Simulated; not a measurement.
# GdCuGa3, r2SCAN +U: a self-consistent calculation at fixed positions

Program: an electronic-structure code (development build), plane waves with its own PAW datasets. The cell is strained, with displaced atoms. It was generated, and needn't be a real material.

## Input

Lengths are in Å, energies in eV and positions fractional. Keys for the starting density, mixing and convergence are left out.

```yaml
crystal:
  lattice:
    - [-0.035818, 4.147449, 0.030919]
    - [4.104803, -0.035818, -0.025234]
    - [2.066755, 2.016284, -5.329345]
  atoms:
    - { symbol: Gd, position: [0.126104, 0.133727, 0.753314] }
    - { symbol: Cu, position: [0.528231, 0.506965, 0.960974] }
    - { symbol: Ga, position: [0.828032, 0.369687, 0.281841] }
    - { symbol: Ga, position: [0.337511, 0.817908, 0.255498] }
    - { symbol: Ga, position: [0.76606, 0.712494, 0.523033] }
kpoints:
  mp_grid: { grid: [5, 5, 4], shift: [0.5, 0.0, 0.0] }
magnetization:
  spin_polarized: true
scf:
  occupations: { method: fermi_dirac }
hamiltonian:
  pseudopotentials: { kind: paw }
  xc: r2scan
  hubbard:
    projectors: all-electron-ortho-atomic
    sites:
      - { species: Cu, l: d, u_eff: 4.73 }
      - { species: Gd, l: f, u_eff: 2.39 }
basis:
  ecutwfc: 500
```

## Result

- Free energy: -27349.5148 eV per cell, -5469.9030 eV per atom (its zero depends on the PAW datasets)
- Energy extrapolated to zero smearing: -27349.4932 eV per cell
- Valence electrons: 76
- k-points at the start of the run: 51
- Spin: collinear
- Total spin moment of the cell: about 7.2 μB

Electrons near each atom are the smooth valence density's integral over a sphere (radii in Å: Gd 1.40, Cu 1.40, Ga 1.40). The spheres may overlap, only waves up to 11 Å⁻¹ are summed, and the values aren't ionic charges. The spin moments are the program's own, from other spheres that don't overlap.

| Atom | Electrons | Spin moment, μB |
|---|---|---|
| Gd 1 | 15.66 | 7.12 |
| Cu 2 | 18.74 | -0.01 |
| Ga 3 | 12.23 | -0.01 |
| Ga 4 | 12.22 | -0.02 |
| Ga 5 | 12.50 | -0.02 |

Long-wave Fourier components of the smooth valence density, as its integral over the cell times exp(-iG·r), in electrons:

| h k l | d, Å | Re | Im |
|---|---|---|---|
| 0 0 1 | 5.332 | 3.25 | -2.01 |
| 1 0 0 | 3.884 | -6.64 | 4.54 |
| 0 1 1 | 3.846 | -2.19 | -1.58 |
| 1 0 1 | 3.846 | -10.2 | -3.42 |
| 0 1 0 | 3.815 | -13.0 | 3.29 |
| 1 -1 0 | 2.942 | 15.3 | -5.68 |
| 1 1 1 | 2.892 | 16.8 | -6.49 |
| 1 0 -1 | 2.718 | -19.7 | -11.4 |
| 0 1 2 | 2.703 | -14.3 | 5.76 |
| 1 0 2 | 2.679 | -17.8 | 12.1 |
| 0 1 -1 | 2.671 | -17.4 | -11.5 |
| 0 0 2 | 2.666 | -5.17 | 8.36 |
| 1 -1 -1 | 2.597 | 8.01 | -28.2 |
| 1 -1 1 | 2.556 | 6.58 | 30.6 |

This state isn't known to be the ground state.
